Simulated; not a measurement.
# YAg2In, PBE: a self-consistent calculation at fixed positions

Program: an electronic-structure code (development build), plane waves with its own PAW datasets. The cell is a crystal's, with a point defect. It was generated, and needn't be a real material.

## Input

Lengths are in Å, energies in eV and positions fractional. Keys for the starting density, mixing and convergence are left out.

```yaml
crystal:
  lattice:
    - [0.028895, 3.434944, 3.386661]
    - [3.455762, 0.002089, 3.413467]
    - [3.441864, 3.447852, 0.015987]
  atoms:
    - { symbol: "Y", position: [0.225223, 0.212954, 0.304681] }
    - { symbol: Ag, position: [0.739126, 0.722336, 0.810285] }
    - { symbol: Ag, position: [0.501034, 0.465573, 0.467754] }
    - { symbol: In, position: [0.928138, 0.045614, 0.022912] }
kpoints:
  mp_grid: { grid: [5, 5, 5], shift: [0.0, 0.5, 0.0] }
magnetization:
  spin_polarized: false
scf:
  occupations: { method: fermi_dirac }
  lower_state_search: "off"
hamiltonian:
  pseudopotentials: { kind: paw }
  xc: pbe
basis:
  ecutwfc: 420
```

## Result

- Free energy: -24627.9028 eV per cell, -6156.9757 eV per atom (its zero depends on the PAW datasets)
- Energy extrapolated to zero smearing: -24627.8793 eV per cell
- Valence electrons: 62
- k-points at the start of the run: 63
- Spin: not polarised

Electrons near each atom are the smooth valence density's integral over a sphere (radii in Å: Y 1.40, Ag 1.40, In 1.40). The spheres may overlap, only waves up to 11 Å⁻¹ are summed, and the values aren't ionic charges.

| Atom | Electrons |
|---|---|
| Y 1 | 9.04 |
| Ag 2 | 18.16 |
| Ag 3 | 18.22 |
| In 4 | 11.70 |

Long-wave Fourier components of the smooth valence density, as the integral over the cell of the density times exp(-iG·r), in electrons:

| h k l | d, Å | Re | Im |
|---|---|---|---|
| 1 1 1 | 3.970 | -6.67 | -13.7 |
| 0 1 0 | 3.966 | -6.58 | 2.15 |
| 0 0 1 | 3.945 | -2.19 | 3.04 |
| 1 0 0 | 3.925 | -6.45 | 12.2 |
| 1 0 1 | 3.440 | 2.50 | 10.6 |
| 0 1 1 | 3.434 | 0.76 | 5.58 |
| 1 1 0 | 3.392 | 2.83 | -1.33 |
| 1 1 2 | 2.436 | 27.5 | -1.00 |
| 1 2 1 | 2.429 | 28.6 | 6.06 |
| 1 -1 0 | 2.425 | 29.0 | 0.35 |
| 0 1 -1 | 2.419 | 28.6 | 6.93 |
| 2 1 1 | 2.412 | 29.1 | 6.91 |
| 1 0 -1 | 2.398 | 27.8 | 7.51 |
| 1 2 2 | 2.078 | 1.39 | -3.30 |

This state isn't known to be the ground state.
